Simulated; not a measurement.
# Y4Na4O8, a composed functional: a self-consistent calculation at fixed positions

Program: an electronic-structure code (development build), plane waves with its own PAW datasets. The cell matches entry 2106965 of the Crystallography Open Database, at 1.002 times its volume per atom.

## Input

Lengths are in Å, energies in eV and positions fractional. Keys for the starting density, mixing and convergence are left out.

```yaml
crystal:
  lattice:
    - [4.99847371, 6.59458293, 0.0]
    - [4.99847371, -6.59458293, 0.0]
    - [5.06826221, 0.0, -3.31152136]
  atoms:
    - { symbol: "Y", position: [0.312, 0.688, 0.75] }
    - { symbol: "Y", position: [0.688, 0.312, 0.25] }
    - { symbol: Na, position: [0.562, 0.438, 0.75] }
    - { symbol: Na, position: [0.438, 0.562, 0.25] }
    - { symbol: "Y", position: [0.046, 0.954, 0.75] }
    - { symbol: "Y", position: [0.954, 0.046, 0.25] }
    - { symbol: O, position: [0.562, 0.938, 0.71] }
    - { symbol: O, position: [0.062, 0.438, 0.79] }
    - { symbol: O, position: [0.438, 0.062, 0.29] }
    - { symbol: O, position: [0.938, 0.562, 0.21] }
    - { symbol: Na, position: [0.812, 0.188, 0.75] }
    - { symbol: Na, position: [0.188, 0.812, 0.25] }
    - { symbol: O, position: [0.2935, 0.1685, 0.75] }
    - { symbol: O, position: [0.8315, 0.7065, 0.75] }
    - { symbol: O, position: [0.7065, 0.8315, 0.25] }
    - { symbol: O, position: [0.1685, 0.2935, 0.25] }
kpoints:
  mp_grid: { grid: [4, 4, 5], shift: [0.5, 0.5, 0.5] }
magnetization:
  spin_polarized: false
scf:
  occupations: { method: fermi_dirac, width: 0.0751 }
  lower_state_search: "off"
hamiltonian:
  pseudopotentials: { kind: paw }
  xc: { exchange: r2scan, correlation: pbesol }
basis:
  ecutwfc: 500
```

## Result

- Free energy: -26015.9739 eV per cell, -1625.9984 eV per atom (its zero depends on the PAW datasets)
- Energy extrapolated to zero smearing: -26015.9739 eV per cell
- Valence electrons: 128
- k-points at the start of the run: 26
- Spin: not polarised

Electrons near each atom are the smooth valence density's integral over a sphere (radii in Å: Y 1.40, Na 1.40, O 0.95). The spheres may overlap, only waves up to 11 Å⁻¹ are summed, and the values aren't ionic charges.

| Atom | Electrons |
|---|---|
| Y 1 | 9.03 |
| Y 2 | 9.03 |
| Na 3 | 8.44 |
| Na 4 | 8.44 |
| Y 5 | 9.04 |
| Y 6 | 9.04 |
| O 7 | 5.73 |
| O 8 | 5.73 |
| O 9 | 5.73 |
| O 10 | 5.73 |
| Na 11 | 8.42 |
| Na 12 | 8.42 |
| O 13 | 5.76 |
| O 14 | 5.76 |
| O 15 | 5.76 |
| O 16 | 5.76 |

Long-wave Fourier components of the smooth valence density, as its integral over the cell times exp(-iG·r), in electrons:

| h k l | d, Å | Re | Im |
|---|---|---|---|
| 1 -1 0 | 6.595 | 2.06 | 0.00 |
| 0 1 1 | 5.135 | -5.26 | 0.00 |
| 1 0 1 | 5.135 | 5.26 | 0.00 |
| 0 1 0 | 5.051 | 3.20 | 0.00 |
| 1 0 0 | 5.051 | 3.20 | 0.00 |
| 0 2 1 | 3.983 | 2.20 | 0.00 |
| 2 0 1 | 3.983 | -2.20 | 0.00 |
| 1 -2 -1 | 3.452 | 2.70 | 0.00 |
| 2 -1 1 | 3.452 | -2.70 | 0.00 |
| 1 -2 0 | 3.426 | 1.36 | 0.00 |
| 2 -1 0 | 3.426 | 1.36 | 0.00 |
| 2 -2 0 | 3.297 | 5.46 | 0.00 |
| 1 -1 1 | 2.959 | -1.14 | 0.00 |
| 1 -1 -1 | 2.959 | 1.14 | 0.00 |

This state isn't known to be the ground state.
